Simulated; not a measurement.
# V6Pt2, PBE: a self-consistent calculation at fixed positions

Program: an electronic-structure code (development build), plane waves with its own PAW datasets. The cell is a known structure type with other elements put in, at an estimated volume. It was generated, and needn't be a real material.

## Input

Lengths are in Å, energies in eV and positions fractional. Keys for the starting density, mixing and convergence are left out.

```yaml
crystal:
  lattice:
    - [4.857743, 0.0, 0.0]
    - [0.0, 4.857743, 0.0]
    - [0.0, 0.0, 4.857743]
  atoms:
    - { symbol: V, position: [0.25, 0.0, 0.5], spin: 2.0 }
    - { symbol: V, position: [0.5, 0.75, 0.0], spin: 2.0 }
    - { symbol: V, position: [0.75, 0.0, 0.5], spin: 2.0 }
    - { symbol: V, position: [0.5, 0.25, 0.0], spin: 2.0 }
    - { symbol: V, position: [0.0, 0.5, 0.75], spin: 2.0 }
    - { symbol: V, position: [0.0, 0.5, 0.25], spin: 2.0 }
    - { symbol: Pt, position: [0.0, 0.0, 0.0] }
    - { symbol: Pt, position: [0.5, 0.5, 0.5] }
kpoints:
  mp_grid: { grid: [4, 4, 4], shift: [0.0, 0.0, 0.0] }
magnetization:
  spin_polarized: true
scf:
  occupations: { method: fermi_dirac }
hamiltonian:
  pseudopotentials: { kind: paw }
  xc: pbe
basis:
  ecutwfc: 420
```

## Result

- Free energy: -42524.1115 eV per cell, -5315.5139 eV per atom (its zero depends on the PAW datasets)
- Energy extrapolated to zero smearing: -42523.9348 eV per cell
- Valence electrons: 114
- k-points at the start of the run: 10
- Spin: collinear, with every site's spin moment under 0.01 μB

Electrons near each atom are the smooth valence density's integral over a sphere (radii in Å: V 1.40, Pt 1.40). The spheres may overlap, only waves up to 11 Å⁻¹ are summed, and the values aren't ionic charges.

| Atom | Electrons |
|---|---|
| V 1 | 12.39 |
| V 2 | 12.39 |
| V 3 | 12.39 |
| V 4 | 12.39 |
| V 5 | 12.39 |
| V 6 | 12.39 |
| Pt 7 | 17.23 |
| Pt 8 | 17.23 |

Long-wave Fourier components of the smooth valence density, as its integral over the cell times exp(-iG·r), in electrons:

| h k l | d, Å | Re | Im |
|---|---|---|---|
| 0 1 1 | 3.435 | 5.92 | 0.00 |
| 0 1 -1 | 3.435 | 5.92 | 0.00 |
| 1 0 1 | 3.435 | 5.92 | 0.00 |
| 1 0 -1 | 3.435 | 5.92 | 0.00 |
| 1 1 0 | 3.435 | 5.92 | 0.00 |
| 1 -1 0 | 3.435 | 5.92 | 0.00 |
| 0 0 2 | 2.429 | 31.2 | 0.00 |
| 0 2 0 | 2.429 | 31.2 | 0.00 |
| 2 0 0 | 2.429 | 31.2 | 0.00 |
| 0 1 2 | 2.172 | 24.8 | 0.00 |
| 0 1 -2 | 2.172 | 24.8 | 0.00 |
| 0 2 1 | 2.172 | -24.8 | 0.00 |
| 0 2 -1 | 2.172 | -24.8 | 0.00 |
| 1 0 2 | 2.172 | -24.8 | 0.00 |

This state isn't known to be the ground state.
